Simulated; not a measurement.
# AuSb, a composed functional: a self-consistent calculation at fixed positions

Program: an electronic-structure code (development build), plane waves with its own PAW datasets. The cell is a known structure type with other elements put in, then strained and with its atoms displaced. It was generated, and needn't be a real material.

## Input

Lengths are in Å, energies in eV and positions fractional. Keys for the starting density, mixing and convergence are left out.

```yaml
crystal:
  lattice:
    - [-0.002794, 4.055631, -0.000482]
    - [4.056114, -0.002794, 0.002447]
    - [2.02474, 2.026797, -3.19017]
  atoms:
    - { symbol: Au, position: [0.42892, 0.41302, 0.177534] }
    - { symbol: Sb, position: [0.025032, 0.004603, 0.018139] }
kpoints:
  mp_grid: { grid: [3, 3, 4], shift: [0, 0, 0] }
magnetization:
  spin_polarized: false
scf:
  occupations: { method: fermi_dirac }
hamiltonian:
  pseudopotentials: { kind: paw }
  xc: { preset: r2scan0, exx: 0.228 }
basis:
  ecutwfc: 500
```

## Result

The hybrid ran on the mesh above. Its free energy and density were then corrected to a 5×5×6 mesh, by adding the change that an r2SCAN run showed between the two meshes.

- Free energy: -19659.4034 eV per cell, -9829.7017 eV per atom (its zero depends on the PAW datasets)
- Valence electrons: 34
- k-points at the start of the run: 19
- Spin: not polarised

Electrons near each atom are the smooth valence density's integral over a sphere (radii in Å: Au 1.40, Sb 1.40). The spheres may overlap, only waves up to 11 Å⁻¹ are summed, and the values aren't ionic charges.

| Atom | Electrons |
|---|---|
| Au 1 | 17.86 |
| Sb 2 | 12.95 |

Long-wave Fourier components of the smooth valence density, as its integral over the cell times exp(-iG·r), in electrons:

| h k l | d, Å | Re | Im |
|---|---|---|---|
| 0 1 0 | 3.425 | -1.38 | -7.07 |
| 1 0 1 | 3.423 | -0.82 | 5.48 |
| 1 0 0 | 3.423 | -2.11 | -7.17 |
| 0 1 1 | 3.421 | -1.33 | 5.64 |
| 0 0 1 | 3.191 | 14.6 | -12.2 |
| 1 -1 0 | 2.870 | 19.6 | -2.20 |
| 1 1 1 | 2.866 | 19.2 | -3.84 |
| 1 -1 1 | 2.135 | 8.87 | -8.87 |
| 1 1 0 | 2.133 | 10.5 | 5.39 |
| 1 -1 -1 | 2.133 | 10.4 | 6.57 |
| 1 1 2 | 2.131 | 8.33 | -9.93 |
| 0 2 1 | 2.028 | 13.1 | -1.17 |
| 2 0 1 | 2.028 | 12.5 | -4.06 |
| 0 1 -1 | 1.885 | 6.02 | -5.85 |

This state isn't known to be the ground state.
